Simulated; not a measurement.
# BaTe2, PBE: a self-consistent calculation at fixed positions

Program: an electronic-structure code (development build), plane waves with its own PAW datasets. The cell is a known structure type with other elements put in, then strained and with its atoms displaced. It was generated, and needn't be a real material.

## Input

Lengths are in Å, energies in eV and positions fractional. Keys for the starting density, mixing and convergence are left out.

```yaml
crystal:
  lattice:
    - [-0.043603, 3.847209, 3.756457]
    - [3.776533, -0.020116, 3.732971]
    - [3.764307, 3.811497, -0.00789]
  atoms:
    - { symbol: Ba, position: [0.015772, 0.034535, 0.969215] }
    - { symbol: Te, position: [0.15034, 0.262485, 0.313449] }
    - { symbol: Te, position: [0.658964, 0.847162, 0.806314] }
kpoints:
  mp_grid: { grid: [4, 4, 4], shift: [0.0, 0.5, 0.0] }
magnetization:
  spin_polarized: false
scf:
  occupations: { method: methfessel_paxton, width: 0.2663 }
  lower_state_search: "off"
hamiltonian:
  pseudopotentials: { kind: paw }
  xc: pbe
basis:
  ecutwfc: 420
```

## Result

- Free energy: -19910.4019 eV per cell, -6636.8006 eV per atom (its zero depends on the PAW datasets)
- Energy extrapolated to zero smearing: -19910.4047 eV per cell
- Valence electrons: 42
- k-points at the start of the run: 32
- Spin: not polarised

Electrons near each atom are the smooth valence density's integral over a sphere (radii in Å: Ba 1.40, Te 1.40). The spheres may overlap, only waves up to 11 Å⁻¹ are summed, and the values aren't ionic charges.

| Atom | Electrons |
|---|---|
| Ba 1 | 7.56 |
| Te 2 | 14.13 |
| Te 3 | 14.13 |

Long-wave Fourier components of the smooth valence density, as its integral over the cell times exp(-iG·r), in electrons:

| h k l | d, Å | Re | Im |
|---|---|---|---|
| 1 0 0 | 4.419 | 6.32 | -0.25 |
| 0 1 0 | 4.382 | 11.7 | -3.40 |
| 0 0 1 | 4.365 | 5.11 | 1.35 |
| 1 1 1 | 4.352 | -0.77 | 0.09 |
| 1 0 1 | 3.839 | -17.0 | -4.52 |
| 0 1 1 | 3.792 | -11.4 | 14.3 |
| 1 1 0 | 3.748 | -16.0 | -6.92 |
| 1 -1 0 | 2.718 | 12.6 | 13.8 |
| 2 1 1 | 2.688 | 16.9 | 6.86 |
| 1 1 2 | 2.678 | 16.9 | -7.61 |
| 1 0 -1 | 2.677 | 12.1 | 13.3 |
| 0 1 -1 | 2.677 | 18.6 | -0.59 |
| 1 2 1 | 2.655 | 15.3 | -7.33 |
| 2 0 1 | 2.321 | 1.39 | -0.22 |

This state isn't known to be the ground state.
